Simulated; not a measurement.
# P2Cu2Th, PBE: a self-consistent calculation at fixed positions

Program: an electronic-structure code (development build), plane waves with its own PAW datasets. The cell is disordered. It was generated, and needn't be a real material.

## Input

Lengths are in Å, energies in eV and positions fractional. Keys for the starting density, mixing and convergence are left out.

```yaml
crystal:
  lattice:
    - [5.201827, -0.218065, -0.484134]
    - [-1.123701, 4.27715, -0.731192]
    - [0.015739, -0.077711, 4.308579]
  atoms:
    - { symbol: P, position: [0.038313, 0.847724, 0.145976] }
    - { symbol: P, position: [0.254404, 0.013957, 0.644214] }
    - { symbol: Cu, position: [0.780383, 0.860782, 0.66722], spin: 1.0 }
    - { symbol: Cu, position: [0.31534, 0.570089, 0.85018], spin: 1.0 }
    - { symbol: Th, position: [0.618414, 0.233593, 0.220283] }
kpoints:
  mp_grid: { grid: [4, 4, 4], shift: [0.0, 0.5, 0.0] }
magnetization:
  spin_polarized: true
scf:
  occupations: { method: fermi_dirac }
hamiltonian:
  pseudopotentials: { kind: paw }
  xc: pbe
basis:
  ecutwfc: 420
```

## Result

- Free energy: -27996.0277 eV per cell, -5599.2055 eV per atom (its zero depends on the PAW datasets)
- Energy extrapolated to zero smearing: -27995.9816 eV per cell
- Valence electrons: 60
- k-points at the start of the run: 32
- Spin: collinear, with every site's spin moment under 0.01 μB

Electrons near each atom are the smooth valence density's integral over a sphere (radii in Å: P 1.39, Cu 1.40, Th 1.40). The spheres may overlap, only waves up to 11 Å⁻¹ are summed, and the values aren't ionic charges.

| Atom | Electrons |
|---|---|
| P 1 | 4.72 |
| P 2 | 4.85 |
| Cu 3 | 18.68 |
| Cu 4 | 18.62 |
| Th 5 | 8.56 |

Long-wave Fourier components of the smooth valence density, as its integral over the cell times exp(-iG·r), in electrons:

| h k l | d, Å | Re | Im |
|---|---|---|---|
| 1 0 0 | 4.975 | -5.99 | 1.98 |
| 0 1 0 | 4.210 | 1.09 | 15.4 |
| 0 0 1 | 4.193 | 2.74 | 21.1 |
| 1 -1 0 | 3.820 | 10.4 | 14.8 |
| 1 0 -1 | 3.465 | -7.25 | -13.4 |
| 0 1 -1 | 3.352 | 4.84 | 0.80 |
| 1 0 1 | 2.998 | -2.29 | -14.7 |
| 1 -1 1 | 2.947 | -26.8 | 17.6 |
| 1 1 0 | 2.828 | 4.54 | 22.4 |
| 1 -1 -1 | 2.714 | 12.5 | -7.55 |
| 0 1 1 | 2.696 | -27.9 | -3.92 |
| 1 1 -1 | 2.638 | 23.8 | 3.40 |
| 2 -1 0 | 2.489 | 9.69 | 6.63 |
| 2 0 0 | 2.487 | -21.1 | 11.8 |

This state isn't known to be the ground state.
